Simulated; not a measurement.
# In2Te4Ag2, LDA: a self-consistent calculation at fixed positions

Program: an electronic-structure code (development build), plane waves with its own PAW datasets. The cell is strained, with displaced atoms. It was generated, and needn't be a real material.

## Input

Lengths are in Å, energies in eV and positions fractional. Keys for the starting density, mixing and convergence are left out.

```yaml
crystal:
  lattice:
    - [-1.3e-05, 6.359372, -0.000293]
    - [6.359796, -1.3e-05, 0.000137]
    - [3.179757, 3.179966, -6.211643]
  atoms:
    - { symbol: In, position: [0.539452, 0.542181, 0.948396] }
    - { symbol: In, position: [0.307772, 0.772555, 0.439905] }
    - { symbol: Te, position: [0.382147, 0.418514, 0.723646] }
    - { symbol: Te, position: [0.600212, 0.092237, 0.272266] }
    - { symbol: Te, position: [0.882798, 0.899256, 0.721441] }
    - { symbol: Te, position: [0.127283, 0.587805, 0.225373] }
    - { symbol: Ag, position: [0.006202, 0.0067, 0.984627] }
    - { symbol: Ag, position: [0.751419, 0.228259, 0.503754] }
kpoints:
  mp_grid: { grid: [3, 3, 3], shift: [0.0, 0.0, 0.0] }
magnetization:
  spin_polarized: false
scf:
  occupations: { method: gaussian, width: 0.0116 }
  lower_state_search: "off"
hamiltonian:
  pseudopotentials: { kind: paw }
  xc: lda
basis:
  ecutwfc: 420
```

## Result

- Free energy: -53138.5291 eV per cell, -6642.3161 eV per atom (its zero depends on the PAW datasets)
- Energy extrapolated to zero smearing: -53138.5291 eV per cell
- Valence electrons: 128
- k-points at the start of the run: 14
- Spin: not polarised

Electrons near each atom are the smooth valence density's integral over a sphere (radii in Å: In 1.40, Te 1.40, Ag 1.40). The spheres may overlap, only waves up to 11 Å⁻¹ are summed, and the values aren't ionic charges.

| Atom | Electrons |
|---|---|
| In 1 | 11.60 |
| In 2 | 11.82 |
| Te 3 | 14.24 |
| Te 4 | 14.41 |
| Te 5 | 14.30 |
| Te 6 | 14.17 |
| Ag 7 | 18.01 |
| Ag 8 | 18.22 |

Long-wave Fourier components of the smooth valence density, as its integral over the cell times exp(-iG·r), in electrons:

| h k l | d, Å | Re | Im |
|---|---|---|---|
| 0 0 1 | 6.212 | -4.40 | 1.39 |
| 0 1 0 | 5.661 | 9.09 | -2.73 |
| 1 0 1 | 5.661 | 6.47 | -7.02 |
| 0 1 1 | 5.661 | 1.60 | 7.48 |
| 1 0 0 | 5.661 | 1.16 | 6.87 |
| 1 -1 0 | 4.497 | 0.43 | 12.3 |
| 1 1 1 | 4.497 | -0.97 | 7.36 |
| 1 -1 1 | 3.643 | 40.9 | 45.4 |
| 1 1 2 | 3.643 | 53.7 | -35.9 |
| 1 1 0 | 3.643 | 42.9 | 34.2 |
| 1 -1 -1 | 3.642 | 40.4 | -53.2 |
| 1 0 2 | 3.470 | 7.39 | 1.49 |
| 0 1 -1 | 3.470 | -0.93 | 11.2 |
| 0 1 2 | 3.470 | 6.88 | -3.45 |

This state isn't known to be the ground state.
